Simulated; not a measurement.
# BrI2NLi6, PBE: a self-consistent calculation at fixed positions

Program: an electronic-structure code (development build), plane waves with its own PAW datasets. The cell is disordered. It was generated, and needn't be a real material.

## Input

Lengths are in Å, energies in eV and positions fractional. Keys for the starting density, mixing and convergence are left out.

```yaml
crystal:
  lattice:
    - [6.916784, 0.321126, -0.85981]
    - [-0.377368, 5.228519, 1.269789]
    - [0.785563, -0.007497, 5.500028]
  atoms:
    - { symbol: Br, position: [0.127392, 0.248563, 0.98184] }
    - { symbol: I, position: [0.448194, 0.595994, 0.968114] }
    - { symbol: I, position: [0.869248, 0.583723, 0.714938] }
    - { symbol: "N", position: [0.663887, 0.012639, 0.889178] }
    - { symbol: Li, position: [0.200607, 0.9374, 0.663263] }
    - { symbol: Li, position: [0.807257, 0.660118, 0.199793] }
    - { symbol: Li, position: [0.524105, 0.336809, 0.578057] }
    - { symbol: Li, position: [0.155721, 0.439324, 0.401128] }
    - { symbol: Li, position: [0.445171, 0.049199, 0.222984] }
    - { symbol: Li, position: [0.823852, 0.098785, 0.392673] }
kpoints:
  mp_grid: { grid: [3, 4, 4], shift: [0.5, 0.5, 0.0] }
magnetization:
  spin_polarized: false
scf:
  occupations: { method: gaussian, width: 0.0283 }
  lower_state_search: "off"
hamiltonian:
  pseudopotentials: { kind: paw }
  xc: pbe
basis:
  ecutwfc: 420
```

## Result

- Free energy: -19420.6446 eV per cell, -1942.0645 eV per atom (its zero depends on the PAW datasets)
- Energy extrapolated to zero smearing: -19420.6434 eV per cell
- Valence electrons: 64
- k-points at the start of the run: 24
- Spin: not polarised

Electrons near each atom are the smooth valence density's integral over a sphere (radii in Å: Br 1.40, I 1.40, N 1.02, Li 1.40). The spheres may overlap, only waves up to 11 Å⁻¹ are summed, and the values aren't ionic charges.

| Atom | Electrons |
|---|---|
| Br 1 | 6.16 |
| I 2 | 15.08 |
| I 3 | 15.14 |
| N 4 | 4.36 |
| Li 5 | 2.54 |
| Li 6 | 2.56 |
| Li 7 | 2.59 |
| Li 8 | 2.54 |
| Li 9 | 2.57 |
| Li 10 | 2.43 |

Long-wave Fourier components of the smooth valence density, as its integral over the cell times exp(-iG·r), in electrons:

| h k l | d, Å | Re | Im |
|---|---|---|---|
| 1 0 0 | 6.964 | -3.15 | 5.74 |
| 0 0 1 | 5.415 | 13.6 | 15.9 |
| 0 1 0 | 5.250 | -17.2 | 7.15 |
| 1 0 1 | 4.340 | -20.2 | -0.60 |
| 1 -1 0 | 4.317 | 5.19 | 1.32 |
| 0 1 1 | 4.276 | -11.4 | -5.69 |
| 1 0 -1 | 4.212 | -5.21 | -9.82 |
| 1 1 0 | 4.078 | -6.42 | -4.60 |
| 1 -1 -1 | 3.684 | -0.65 | 17.1 |
| 1 1 1 | 3.606 | 10.0 | -9.29 |
| 2 0 0 | 3.482 | 4.65 | 11.8 |
| 0 1 -1 | 3.408 | 2.50 | 12.8 |
| 1 -1 1 | 3.134 | 15.7 | 12.6 |
| 1 1 -1 | 2.994 | 3.30 | -0.02 |

This state isn't known to be the ground state.
